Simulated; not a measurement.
# Pd2S2Tl, PBE: a self-consistent calculation at fixed positions

Program: an electronic-structure code (development build), plane waves with its own PAW datasets. The cell is a known structure type with other elements put in, then strained and with its atoms displaced. It was generated, and needn't be a real material.

## Input

Lengths are in Å, energies in eV and positions fractional. Keys for the starting density, mixing and convergence are left out.

```yaml
crystal:
  lattice:
    - [0.001101, 3.942069, 0.006599]
    - [3.928747, 0.001101, -0.009776]
    - [1.981386, 1.960473, -6.609216]
  atoms:
    - { symbol: Pd, position: [0.744123, 0.287915, 0.484571], spin: 1, spin_axis: [-0.80819, -0.58477, 0.06976] }
    - { symbol: Pd, position: [0.213552, 0.752315, 0.521616], spin: 1, spin_axis: [-0.03167, 0.13142, -0.99082] }
    - { symbol: S, position: [0.368826, 0.361581, 0.26734] }
    - { symbol: S, position: [0.668326, 0.70236, 0.710147] }
    - { symbol: Tl, position: [0.985869, 0.987027, 0.979983] }
kpoints:
  mp_grid: { grid: [5, 5, 3], shift: [0.0, 0.5, 0.0] }
magnetization:
  noncollinear: true
  spin_orbit: false
scf:
  occupations: { method: fermi_dirac }
hamiltonian:
  pseudopotentials: { kind: paw }
  xc: pbe
basis:
  ecutwfc: 420
```

## Result

- Free energy: -27194.4943 eV per cell, -5438.8989 eV per atom (its zero depends on the PAW datasets)
- Energy extrapolated to zero smearing: -27194.4179 eV per cell
- Valence electrons: 61
- k-points at the start of the run: 38
- Spin: spinor wavefunctions, with every site's spin moment under 0.01 μB

Electrons near each atom are the smooth valence density's integral over a sphere (radii in Å: Pd 1.40, S 1.32, Tl 1.40). The spheres may overlap, only waves up to 11 Å⁻¹ are summed, and the values aren't ionic charges.

| Atom | Electrons |
|---|---|
| Pd 1 | 17.42 |
| Pd 2 | 17.49 |
| S 3 | 5.28 |
| S 4 | 5.51 |
| Tl 5 | 11.14 |

Long-wave Fourier components of the smooth valence density, as its integral over the cell times exp(-iG·r), in electrons:

| h k l | d, Å | Re | Im |
|---|---|---|---|
| 0 0 1 | 6.607 | -23.1 | 1.88 |
| 1 0 0 | 3.781 | 6.86 | 1.55 |
| 1 0 1 | 3.774 | 3.90 | 2.09 |
| 0 1 1 | 3.771 | 2.71 | 2.48 |
| 0 1 0 | 3.761 | 2.12 | 1.71 |
| 0 0 2 | 3.304 | 26.0 | 0.12 |
| 1 0 -1 | 2.942 | 6.31 | -1.82 |
| 0 1 2 | 2.939 | 12.8 | 1.51 |
| 1 0 2 | 2.933 | 7.34 | 2.06 |
| 0 1 -1 | 2.925 | 16.3 | -2.07 |
| 1 1 1 | 2.784 | -11.5 | 1.03 |
| 1 -1 0 | 2.782 | -10.3 | -5.19 |
| 1 -1 -1 | 2.569 | 24.9 | 4.88 |
| 1 1 2 | 2.566 | 25.7 | 1.66 |

This state isn't known to be the ground state.
